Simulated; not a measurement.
# MgBiF6, a composed functional: a self-consistent calculation at fixed positions

Program: an electronic-structure code (development build), plane waves with its own PAW datasets. The cell is a known structure type with other elements put in, then strained and with its atoms displaced. It was generated, and needn't be a real material.

## Input

Lengths are in Å, energies in eV and positions fractional. Keys for the starting density, mixing and convergence are left out.

```yaml
crystal:
  lattice:
    - [2.682564, 4.486068, -0.010097]
    - [-2.628831, 4.455045, -0.025115]
    - [-2.633431, 1.456651, 4.606718]
  atoms:
    - { symbol: Mg, position: [0.971245, 0.018631, 0.046713] }
    - { symbol: Bi, position: [0.517997, 0.004307, 0.507797] }
    - { symbol: F, position: [0.244766, 0.827938, 0.797685] }
    - { symbol: F, position: [0.916242, 0.485073, 0.774515] }
    - { symbol: F, position: [0.62129, 0.17421, 0.786089] }
    - { symbol: F, position: [0.728216, 0.160248, 0.201644] }
    - { symbol: F, position: [0.076474, 0.567017, 0.251405] }
    - { symbol: F, position: [0.320486, 0.892553, 0.244259] }
kpoints:
  mp_grid: { grid: [4, 5, 4], shift: [0.5, 0.5, 0.5] }
magnetization:
  spin_polarized: false
scf:
  occupations: { method: fermi_dirac, width: 0.1174 }
  lower_state_search: "off"
hamiltonian:
  pseudopotentials: { kind: paw }
  xc: { exchange: { slater: 0.41, rpw86: 0.59 }, correlation: pbesol }
basis:
  ecutwfc: 420
```

## Result

- Free energy: -19040.2441 eV per cell, -2380.0305 eV per atom (its zero depends on the PAW datasets)
- Energy extrapolated to zero smearing: -19040.1702 eV per cell
- Valence electrons: 67
- k-points at the start of the run: 40
- Spin: not polarised

Electrons near each atom are the smooth valence density's integral over a sphere (radii in Å: Mg 1.40, Bi 1.40, F 0.96). The spheres may overlap, only waves up to 11 Å⁻¹ are summed, and the values aren't ionic charges.

| Atom | Electrons |
|---|---|
| Mg 1 | 11.86 |
| Bi 2 | 12.60 |
| F 3 | 6.60 |
| F 4 | 6.67 |
| F 5 | 6.67 |
| F 6 | 6.81 |
| F 7 | 6.68 |
| F 8 | 6.73 |

Long-wave Fourier components of the smooth valence density, as its integral over the cell times exp(-iG·r), in electrons:

| h k l | d, Å | Re | Im |
|---|---|---|---|
| 0 0 1 | 4.620 | 3.58 | -2.06 |
| 1 0 0 | 4.359 | 0.82 | 1.40 |
| 0 1 1 | 4.305 | 1.12 | -6.48 |
| 1 1 0 | 4.264 | 2.55 | 4.40 |
| 1 0 -1 | 3.825 | 19.6 | 5.15 |
| 0 1 0 | 3.815 | 19.1 | -0.59 |
| 1 1 1 | 3.743 | 22.2 | -2.67 |
| 1 0 1 | 2.767 | 10.1 | -1.63 |
| 1 1 -1 | 2.749 | 13.2 | 2.62 |
| 0 1 2 | 2.743 | 8.64 | -7.35 |
| 1 -1 -1 | 2.655 | 1.61 | 1.98 |
| 2 1 0 | 2.612 | -5.13 | -2.32 |
| 1 2 1 | 2.586 | 0.91 | 0.00 |
| 0 1 -1 | 2.376 | 0.10 | 2.35 |

This state isn't known to be the ground state.
